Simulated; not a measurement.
# Fe2Ni4S8, RPBE: a self-consistent calculation at fixed positions

Program: an electronic-structure code (development build), plane waves with its own PAW datasets. The cell is a slab in vacuum. It was generated, and needn't be a real material.

## Input

Lengths are in Å, energies in eV and positions fractional. Keys for the starting density, mixing and convergence are left out.

```yaml
crystal:
  lattice:
    - [6.779855, 0.0, 0.0]
    - [0.299062, 6.893194, 0.0]
    - [0.0, 0.0, 12.871695]
  atoms:
    - { symbol: Fe, position: [0.944561, 0.317194, 0.137654], spin: 4.0 }
    - { symbol: Fe, position: [0.46426, 0.325887, 0.330602], spin: 4.0 }
    - { symbol: Ni, position: [0.437617, 0.570433, 0.055565], spin: 2.0 }
    - { symbol: Ni, position: [0.429791, 0.075991, 0.048532], spin: 2.0 }
    - { symbol: Ni, position: [0.698091, 0.825511, 0.235126], spin: 2.0 }
    - { symbol: Ni, position: [0.192063, 0.823465, 0.242641], spin: 2.0 }
    - { symbol: S, position: [0.950213, 0.575845, 0.247649] }
    - { symbol: S, position: [0.450232, 0.572811, 0.223863] }
    - { symbol: S, position: [0.653217, 0.332895, 0.04619] }
    - { symbol: S, position: [0.668932, 0.824895, 0.067286] }
    - { symbol: S, position: [0.946799, 0.045325, 0.249107] }
    - { symbol: S, position: [0.439711, 0.056215, 0.234271] }
    - { symbol: S, position: [0.202489, 0.309474, 0.03931] }
    - { symbol: S, position: [0.203696, 0.816752, 0.052118] }
kpoints:
  mp_grid: { grid: [3, 3, 1], shift: [0.0, 0.5, 0.0] }
magnetization:
  spin_polarized: true
scf:
  occupations: { method: fermi_dirac, width: 0.0108 }
hamiltonian:
  pseudopotentials: { kind: paw }
  xc: rpbe
basis:
  ecutwfc: 420
```

## Result

- Free energy: -39593.6957 eV per cell, -2828.1211 eV per atom (its zero depends on the PAW datasets)
- Energy extrapolated to zero smearing: -39593.6940 eV per cell
- Valence electrons: 152
- k-points at the start of the run: 5
- Spin: collinear
- Total spin moment of the cell: about 5.9 μB

Electrons near each atom are the smooth valence density's integral over a sphere (radii in Å: Fe 1.40, Ni 1.38, S 1.32). The spheres may overlap, only waves up to 11 Å⁻¹ are summed, and the values aren't ionic charges. The spin moments are the program's own, from other spheres that don't overlap.

| Atom | Electrons | Spin moment, μB |
|---|---|---|
| Fe 1 | 15.62 | 2.85 |
| Fe 2 | 15.25 | 2.86 |
| Ni 3 | 17.90 | 0.06 |
| Ni 4 | 17.69 | 0.27 |
| Ni 5 | 17.71 | -0.55 |
| Ni 6 | 17.57 | -0.59 |
| S 7 | 5.28 | 0.05 |
| S 8 | 5.47 | 0.03 |
| S 9 | 5.37 | 0.00 |
| S 10 | 5.26 | -0.04 |
| S 11 | 5.33 | 0.02 |
| S 12 | 5.38 | 0.06 |
| S 13 | 5.41 | 0.03 |
| S 14 | 5.17 | -0.05 |

Long-wave Fourier components of the smooth valence density, as its integral over the cell times exp(-iG·r), in electrons:

| h k l | d, Å | Re | Im |
|---|---|---|---|
| 0 0 1 | 12.872 | 62.0 | -102 |
| 0 1 0 | 6.893 | 2.75 | 4.51 |
| 1 0 0 | 6.774 | -32.8 | -12.9 |
| 0 0 2 | 6.436 | -20.6 | -41.8 |
| 0 1 1 | 6.077 | 10.5 | -6.00 |
| 0 1 -1 | 6.077 | -10.8 | 3.88 |
| 1 0 1 | 5.994 | -19.7 | 3.00 |
| 1 0 -1 | 5.994 | -13.5 | -20.6 |
| 1 1 0 | 4.940 | 2.43 | 0.27 |
| 1 -1 0 | 4.730 | 1.57 | -2.63 |
| 0 1 2 | 4.704 | -6.63 | -22.9 |
| 0 1 -2 | 4.704 | -14.1 | -21.5 |
| 1 0 2 | 4.666 | -19.7 | -12.8 |
| 1 0 -2 | 4.666 | -20.4 | -8.36 |

This state isn't known to be the ground state.
